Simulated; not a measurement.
# Au2Tl2Cl8, a composed functional: a self-consistent calculation at fixed positions

Program: an electronic-structure code (development build), plane waves with its own PAW datasets. The cell is strained, with displaced atoms. It was generated, and needn't be a real material.

## Input

Lengths are in Å, energies in eV and positions fractional. Keys for the starting density, mixing and convergence are left out.

```yaml
crystal:
  lattice:
    - [-0.013261, 5.486809, -0.042014]
    - [6.177643, -2.757403, -0.011846]
    - [2.085505, 0.063661, -9.618414]
  atoms:
    - { symbol: Au, position: [0.987902, 0.478104, 0.521374] }
    - { symbol: Au, position: [0.474211, 0.48877, 0.008544] }
    - { symbol: Tl, position: [0.213624, 0.973562, 0.768099] }
    - { symbol: Tl, position: [0.739197, 0.009065, 0.242893] }
    - { symbol: Cl, position: [0.808257, 0.127296, 0.5845] }
    - { symbol: Cl, position: [0.6575, 0.86416, 0.928476] }
    - { symbol: Cl, position: [0.225919, 0.894315, 0.417843] }
    - { symbol: Cl, position: [0.323922, 0.105911, 0.087151] }
    - { symbol: Cl, position: [0.718561, 0.541688, 0.658019] }
    - { symbol: Cl, position: [0.192826, 0.482361, 0.84509] }
    - { symbol: Cl, position: [0.275405, 0.485423, 0.340836] }
    - { symbol: Cl, position: [0.847632, 0.586878, 0.124558] }
kpoints:
  mp_grid: { grid: [4, 3, 2], shift: [0.5, 0.0, 0.5] }
magnetization:
  spin_polarized: false
scf:
  occupations: { method: fermi_dirac, width: 0.0586 }
  lower_state_search: "off"
hamiltonian:
  pseudopotentials: { kind: paw }
  xc:
    exchange: { pbe: { weight: 1.0, kappa: 0.738, mu: 0.2797 } }
    correlation: pbesol
basis:
  ecutwfc: 420
```

## Result

- Free energy: -58376.1585 eV per cell, -4864.6799 eV per atom (its zero depends on the PAW datasets)
- Energy extrapolated to zero smearing: -58376.1585 eV per cell
- Valence electrons: 120
- k-points at the start of the run: 12
- Spin: not polarised

Electrons near each atom are the smooth valence density's integral over a sphere (radii in Å: Au 1.40, Tl 1.40, Cl 1.28). The spheres may overlap, only waves up to 11 Å⁻¹ are summed, and the values aren't ionic charges.

| Atom | Electrons |
|---|---|
| Au 1 | 18.10 |
| Au 2 | 18.05 |
| Tl 3 | 11.11 |
| Tl 4 | 11.12 |
| Cl 5 | 6.38 |
| Cl 6 | 6.25 |
| Cl 7 | 6.14 |
| Cl 8 | 6.22 |
| Cl 9 | 6.28 |
| Cl 10 | 6.27 |
| Cl 11 | 6.20 |
| Cl 12 | 6.24 |

Long-wave Fourier components of the smooth valence density, as its integral over the cell times exp(-iG·r), in electrons:

| h k l | d, Å | Re | Im |
|---|---|---|---|
| 0 0 1 | 9.606 | 3.36 | 1.61 |
| 0 1 0 | 6.024 | -16.7 | 1.33 |
| 0 1 1 | 5.690 | -0.34 | 0.30 |
| 1 -1 0 | 5.008 | -0.96 | 2.60 |
| 1 0 0 | 4.979 | 2.24 | -2.43 |
| 0 0 2 | 4.803 | 15.6 | -5.34 |
| 0 1 -1 | 4.668 | 1.55 | 6.70 |
| 1 0 1 | 4.619 | -24.5 | 1.70 |
| 1 -1 -1 | 4.587 | 23.3 | -0.37 |
| 1 -1 1 | 4.307 | 41.6 | -1.94 |
| 1 0 -1 | 4.245 | -38.3 | -8.61 |
| 0 1 2 | 4.230 | -40.5 | 2.32 |
| 1 0 2 | 3.650 | 16.1 | -3.24 |
| 1 -1 -2 | 3.607 | 12.3 | -0.02 |

This state isn't known to be the ground state.
